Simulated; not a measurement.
# Mn4Co4Si4, LDA: a self-consistent calculation at fixed positions

Program: an electronic-structure code (development build), plane waves with its own PAW datasets. The cell is disordered. It was generated, and needn't be a real material.

## Input

Lengths are in Å, energies in eV and positions fractional. Keys for the starting density, mixing and convergence are left out.

```yaml
crystal:
  lattice:
    - [4.955759, -0.480224, 0.133774]
    - [-0.216098, 5.666248, 0.131987]
    - [-0.633091, -0.625017, 5.893863]
  atoms:
    - { symbol: Mn, position: [0.914369, 0.568554, 0.757681] }
    - { symbol: Mn, position: [0.450678, 0.751163, 0.11923] }
    - { symbol: Mn, position: [0.98438, 0.518668, 0.184097] }
    - { symbol: Mn, position: [0.738837, 0.922371, 0.593688] }
    - { symbol: Co, position: [0.587945, 0.495489, 0.416391] }
    - { symbol: Co, position: [0.8525, 0.061271, 0.235885] }
    - { symbol: Co, position: [0.163053, 0.297497, 0.521795] }
    - { symbol: Co, position: [0.191052, 0.874678, 0.445157] }
    - { symbol: Si, position: [0.777083, 0.206469, 0.903285] }
    - { symbol: Si, position: [0.388318, 0.299286, 0.025387] }
    - { symbol: Si, position: [0.112938, 0.954818, 0.932555] }
    - { symbol: Si, position: [0.384064, 0.65868, 0.719133] }
kpoints:
  mp_grid: { grid: [4, 3, 3], shift: [0.5, 0.0, 0.5] }
magnetization:
  spin_polarized: false
scf:
  occupations: { method: fermi_dirac }
  lower_state_search: "off"
hamiltonian:
  pseudopotentials: { kind: paw }
  xc: lda
basis:
  ecutwfc: 420
```

## Result

- Free energy: -38044.0403 eV per cell, -3170.3367 eV per atom (its zero depends on the PAW datasets)
- Energy extrapolated to zero smearing: -38043.6495 eV per cell
- Valence electrons: 144
- k-points at the start of the run: 18
- Spin: not polarised

Electrons near each atom are the smooth valence density's integral over a sphere (radii in Å: Mn 1.40, Co 1.39, Si 1.40). The spheres may overlap, only waves up to 11 Å⁻¹ are summed, and the values aren't ionic charges.

| Atom | Electrons |
|---|---|
| Mn 1 | 14.83 |
| Mn 2 | 14.68 |
| Mn 3 | 14.58 |
| Mn 4 | 14.75 |
| Co 5 | 16.76 |
| Co 6 | 16.94 |
| Co 7 | 16.67 |
| Co 8 | 16.72 |
| Si 9 | 3.99 |
| Si 10 | 3.53 |
| Si 11 | 3.76 |
| Si 12 | 3.84 |

Long-wave Fourier components of the smooth valence density, as the integral over the cell of the density times exp(-iG·r), in electrons:

| h k l | d, Å | Re | Im |
|---|---|---|---|
| 0 0 1 | 5.923 | -30.2 | -21.8 |
| 0 1 0 | 5.599 | -7.17 | 14.5 |
| 1 0 0 | 4.920 | 18.8 | 7.49 |
| 0 1 -1 | 4.260 | -4.15 | 9.50 |
| 1 -1 0 | 3.982 | 2.31 | 13.6 |
| 1 0 -1 | 3.944 | -1.28 | 3.47 |
| 0 1 1 | 3.901 | -4.12 | 1.63 |
| 1 0 1 | 3.644 | -4.24 | 9.55 |
| 1 1 0 | 3.464 | 1.20 | -10.2 |
| 1 -1 -1 | 3.309 | -33.8 | 3.68 |
| 1 -1 1 | 3.301 | -12.1 | 7.04 |
| 1 1 -1 | 3.146 | 4.26 | 26.1 |
| 0 0 2 | 2.962 | 4.17 | -12.2 |
| 1 1 1 | 2.855 | -11.5 | -25.4 |

This state isn't known to be the ground state. Spin polarisation was switched off, and a magnetic state may lie much lower.
